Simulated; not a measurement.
# NaS2InSe, r2SCAN: a self-consistent calculation at fixed positions

Program: an electronic-structure code (development build), plane waves with its own PAW datasets. The cell is a crystal's, with a point defect. It was generated, and needn't be a real material.

## Input

Lengths are in Å, energies in eV and positions fractional. Keys for the starting density, mixing and convergence are left out.

```yaml
crystal:
  lattice:
    - [4.025913, -0.003714, 0.013053]
    - [-2.016173, 3.483159, -0.010037]
    - [-1.991145, 1.155184, 7.053099]
  atoms:
    - { symbol: Na, position: [0.494184, 0.468123, 0.512256] }
    - { symbol: S, position: [0.374305, 0.820074, 0.80011] }
    - { symbol: S, position: [0.707361, 0.261166, 0.238544] }
    - { symbol: In, position: [0.961402, 0.990456, 0.995079] }
    - { symbol: Se, position: [0.048023, 0.897067, 0.315752] }
kpoints:
  mp_grid: { grid: [5, 5, 3], shift: [0.0, 0.0, 0.5] }
magnetization:
  spin_polarized: false
scf:
  occupations: { method: cold, width: 0.0948 }
  lower_state_search: "off"
hamiltonian:
  pseudopotentials: { kind: paw }
  xc: r2scan
basis:
  ecutwfc: 500
```

## Result

- Free energy: -14389.0300 eV per cell, -2877.8060 eV per atom (its zero depends on the PAW datasets)
- Energy extrapolated to zero smearing: -14389.0276 eV per cell
- Valence electrons: 50
- k-points at the start of the run: 38
- Spin: not polarised

Electrons near each atom are the smooth valence density's integral over a sphere (radii in Å: Na 1.40, S 1.32, In 1.40, Se 1.40). The spheres may overlap, only waves up to 11 Å⁻¹ are summed, and the values aren't ionic charges.

| Atom | Electrons |
|---|---|
| Na 1 | 8.43 |
| S 2 | 5.37 |
| S 3 | 5.54 |
| In 4 | 11.67 |
| Se 5 | 15.53 |

Long-wave Fourier components of the smooth valence density, as its integral over the cell times exp(-iG·r), in electrons:

| h k l | d, Å | Re | Im |
|---|---|---|---|
| 0 0 1 | 7.061 | -0.74 | -12.7 |
| 0 0 2 | 3.530 | 1.29 | 9.80 |
| 1 0 0 | 3.439 | 9.11 | -1.03 |
| 1 -1 -1 | 3.438 | 8.23 | 12.2 |
| 0 1 0 | 3.436 | 12.0 | 5.95 |
| 1 -1 0 | 3.320 | 15.8 | -9.02 |
| 0 1 1 | 3.305 | 12.3 | -7.49 |
| 1 0 -1 | 3.304 | 7.77 | 14.8 |
| 1 0 1 | 2.916 | 10.1 | -7.79 |
| 0 1 -1 | 2.912 | 9.25 | 6.54 |
| 1 -1 -2 | 2.904 | 8.04 | 3.26 |
| 1 -1 1 | 2.701 | -11.6 | 1.09 |
| 0 1 2 | 2.687 | -11.5 | 3.41 |
| 1 0 -2 | 2.684 | -7.64 | -4.96 |

This state isn't known to be the ground state.
